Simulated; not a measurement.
# Sn2F2Pt4, a composed functional: a self-consistent calculation at fixed positions

Program: an electronic-structure code (development build), plane waves with its own PAW datasets. The cell is a known structure type with other elements put in, then strained and with its atoms displaced. It was generated, and needn't be a real material.

## Input

Lengths are in Å, energies in eV and positions fractional. Keys for the starting density, mixing and convergence are left out.

```yaml
crystal:
  lattice:
    - [2.077987, 3.615967, -0.006014]
    - [-2.100594, 3.629019, 0.00703]
    - [-0.025923, 0.001166, 8.353099]
  atoms:
    - { symbol: Sn, position: [0.985357, 0.033774, 0.997583] }
    - { symbol: Sn, position: [0.957366, 0.981751, 0.521746] }
    - { symbol: F, position: [0.281398, 0.330866, 0.224367] }
    - { symbol: F, position: [0.649711, 0.701381, 0.737361] }
    - { symbol: Pt, position: [0.348459, 0.284447, 0.583309] }
    - { symbol: Pt, position: [0.644737, 0.687597, 0.107119] }
    - { symbol: Pt, position: [0.37377, 0.30647, 0.928717] }
    - { symbol: Pt, position: [0.672976, 0.68379, 0.404209] }
kpoints:
  mp_grid: { grid: [5, 5, 2], shift: [0.5, 0.5, 0.5] }
magnetization:
  spin_polarized: false
scf:
  occupations: { method: fermi_dirac }
  lower_state_search: "off"
hamiltonian:
  pseudopotentials: { kind: paw }
  xc:
    exchange: { pbe: { weight: 1.0, kappa: 1.08, mu: 0.2296 } }
    correlation: pbe
basis:
  ecutwfc: 420
```

## Result

- Free energy: -63874.2739 eV per cell, -7984.2842 eV per atom (its zero depends on the PAW datasets)
- Energy extrapolated to zero smearing: -63874.2116 eV per cell
- Valence electrons: 114
- k-points at the start of the run: 25
- Spin: not polarised

Electrons near each atom are the smooth valence density's integral over a sphere (radii in Å: Sn 1.40, F 0.96, Pt 1.40). The spheres may overlap, only waves up to 11 Å⁻¹ are summed, and the values aren't ionic charges.

| Atom | Electrons |
|---|---|
| Sn 1 | 12.89 |
| Sn 2 | 12.97 |
| F 3 | 6.62 |
| F 4 | 6.61 |
| Pt 5 | 17.30 |
| Pt 6 | 17.21 |
| Pt 7 | 17.28 |
| Pt 8 | 17.24 |

Long-wave Fourier components of the smooth valence density, as its integral over the cell times exp(-iG·r), in electrons:

| h k l | d, Å | Re | Im |
|---|---|---|---|
| 0 0 1 | 8.353 | 0.54 | -2.27 |
| 0 0 2 | 4.176 | 31.6 | -7.05 |
| 0 1 0 | 3.629 | -3.26 | -1.40 |
| 1 1 0 | 3.622 | -17.9 | 1.43 |
| 1 0 0 | 3.610 | -16.2 | 4.20 |
| 0 1 1 | 3.336 | 11.6 | 0.36 |
| 1 1 1 | 3.324 | -8.69 | 2.09 |
| 1 1 -1 | 3.323 | 16.9 | -5.57 |
| 0 1 -1 | 3.322 | -14.5 | -9.25 |
| 1 0 -1 | 3.320 | -11.9 | -2.94 |
| 1 0 1 | 3.307 | 7.34 | -3.71 |
| 0 0 3 | 2.784 | -0.32 | 3.89 |
| 0 1 2 | 2.747 | 12.0 | -8.37 |
| 1 0 -2 | 2.738 | 10.6 | -0.54 |

This state isn't known to be the ground state.
